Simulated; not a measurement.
# Sr2O2FCo, CAM-B3LYP: a self-consistent calculation at fixed positions

Program: an electronic-structure code (development build), plane waves with its own PAW datasets. The cell is a crystal's, with a point defect. It was generated, and needn't be a real material.

## Input

Lengths are in Å, energies in eV and positions fractional. Keys for the starting density, mixing and convergence are left out.

```yaml
crystal:
  lattice:
    - [2.39923, 2.289064, 0.00572]
    - [2.626879, -2.51126, 0.022865]
    - [1.526466, -0.03287, -10.884322]
  atoms:
    - { symbol: Sr, position: [0.354332, 0.383594, 0.727322] }
    - { symbol: Sr, position: [0.649172, 0.590397, 0.2612] }
    - { symbol: O, position: [0.013888, 0.014425, 0.653375] }
    - { symbol: F, position: [0.003508, 0.021152, 0.355017] }
    - { symbol: Co, position: [0.959013, 0.936063, 0.502008], spin: 3.0 }
    - { symbol: O, position: [0.498985, 0.580151, 0.488011] }
kpoints:
  mp_grid: { grid: [6, 5, 2], shift: [0, 0, 0] }
magnetization:
  spin_polarized: true
scf:
  occupations: { method: fermi_dirac, width: 0.0558 }
hamiltonian:
  pseudopotentials: { kind: paw }
  xc: cam_b3lyp
total_charge: 1
basis:
  ecutwfc: 420
```

## Result

- Free energy: -14208.8568 eV per cell, -2368.1428 eV per atom (its zero depends on the PAW datasets)
- Energy extrapolated to zero smearing: -14208.8568 eV per cell
- Valence electrons: 55
- k-points at the start of the run: 32
- Spin: collinear
- Total spin moment of the cell: about 2.4 μB

Electrons near each atom are the smooth valence density's integral over a sphere (radii in Å: Sr 1.40, O 0.95, F 0.96, Co 1.39). The spheres may overlap, only waves up to 11 Å⁻¹ are summed, and the values aren't ionic charges. The spin moments are the program's own, from other spheres that don't overlap.

| Atom | Electrons | Spin moment, μB |
|---|---|---|
| Sr 1 | 8.18 | 0.00 |
| Sr 2 | 7.98 | 0.00 |
| O 3 | 5.81 | 0.02 |
| F 4 | 6.94 | 0.03 |
| Co 5 | 17.87 | 1.93 |
| O 6 | 5.58 | -0.01 |

Long-wave Fourier components of the smooth valence density, as its integral over the cell times exp(-iG·r), in electrons:

| h k l | d, Å | Re | Im |
|---|---|---|---|
| 0 0 1 | 10.893 | -32.1 | -0.78 |
| 0 0 2 | 5.446 | 2.78 | 0.28 |
| 0 0 3 | 3.631 | -4.23 | -1.60 |
| 0 1 0 | 3.615 | 9.98 | 5.69 |
| 0 1 1 | 3.530 | -6.89 | -6.02 |
| 0 1 -1 | 3.340 | -19.2 | -6.90 |
| 1 0 0 | 3.298 | 12.0 | 2.74 |
| 1 0 1 | 3.241 | -4.91 | -2.79 |
| 0 1 2 | 3.149 | 10.9 | 8.56 |
| 1 0 -1 | 3.078 | -20.7 | -2.44 |
| 1 0 2 | 2.945 | 8.05 | 3.53 |
| 0 1 -2 | 2.891 | 12.4 | 7.19 |
| 0 0 4 | 2.723 | 15.6 | 2.08 |
| 1 0 -2 | 2.712 | 10.7 | 2.54 |

A later search on this cell and these settings reached a state 13 meV per atom lower, so the state above isn't the ground state. A hybrid can settle in a wrong state on a partly filled d or f shell, so these values are doubtful.
